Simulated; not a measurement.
# La2Os3, r2SCANh: a self-consistent calculation at fixed positions

Program: an electronic-structure code (development build), plane waves with its own PAW datasets. The cell is a crystal's, with a point defect. It was generated, and needn't be a real material.

## Input

Lengths are in Å, energies in eV and positions fractional. Keys for the starting density, mixing and convergence are left out.

```yaml
crystal:
  lattice:
    - [-0.021921, 4.153459, 4.021907]
    - [3.954841, 0.181201, 3.818785]
    - [3.98299, 3.978486, 0.153052]
  atoms:
    - { symbol: La, position: [0.965227, 0.999, 0.090033], spin: 0.0 }
    - { symbol: La, position: [0.209718, 0.238651, 0.275928], spin: 0.0 }
    - { symbol: Os, position: [0.70456, 0.581151, 0.608205], spin: 2.0 }
    - { symbol: Os, position: [0.110142, 0.64569, 0.625364], spin: 2.0 }
    - { symbol: Os, position: [0.636971, 0.599679, 0.134809], spin: 2.0 }
kpoints:
  mp_grid: { grid: [4, 4, 4], shift: [0, 0, 0] }
magnetization:
  spin_polarized: true
scf:
  occupations: { method: fermi_dirac }
hamiltonian:
  pseudopotentials: { kind: paw }
  xc: r2scanh
basis:
  ecutwfc: 500
```

## Result

- Free energy: -46714.0618 eV per cell, -9342.8124 eV per atom (its zero depends on the PAW datasets)
- Energy extrapolated to zero smearing: -46714.0143 eV per cell
- Valence electrons: 70
- k-points at the start of the run: 36
- Spin: collinear, with every site's spin moment under 0.01 μB

Electrons near each atom are the smooth valence density's integral over a sphere (radii in Å: La 1.40, Os 1.40). The spheres may overlap, only waves up to 11 Å⁻¹ are summed, and the values aren't ionic charges.

| Atom | Electrons |
|---|---|
| La 1 | 8.43 |
| La 2 | 8.34 |
| Os 3 | 14.82 |
| Os 4 | 14.81 |
| Os 5 | 14.68 |

Long-wave Fourier components of the smooth valence density, as its integral over the cell times exp(-iG·r), in electrons:

| h k l | d, Å | Re | Im |
|---|---|---|---|
| 1 0 0 | 4.694 | 6.55 | 8.48 |
| 1 1 1 | 4.658 | -2.65 | -5.36 |
| 0 0 1 | 4.418 | -5.64 | -2.90 |
| 0 1 0 | 4.376 | -20.9 | 16.2 |
| 0 1 1 | 3.980 | 0.77 | -13.2 |
| 1 0 1 | 3.963 | -4.24 | 9.52 |
| 1 1 0 | 3.832 | -0.96 | -11.3 |
| 2 1 1 | 2.889 | -0.05 | 5.25 |
| 1 1 2 | 2.812 | -2.79 | -2.65 |
| 1 -1 0 | 2.805 | 12.7 | -8.38 |
| 1 0 -1 | 2.778 | -4.24 | -1.54 |
| 1 2 1 | 2.743 | 14.2 | -1.47 |
| 0 1 -1 | 2.637 | 13.2 | 0.89 |
| 2 0 1 | 2.448 | 6.87 | 3.51 |

This state isn't known to be the ground state.
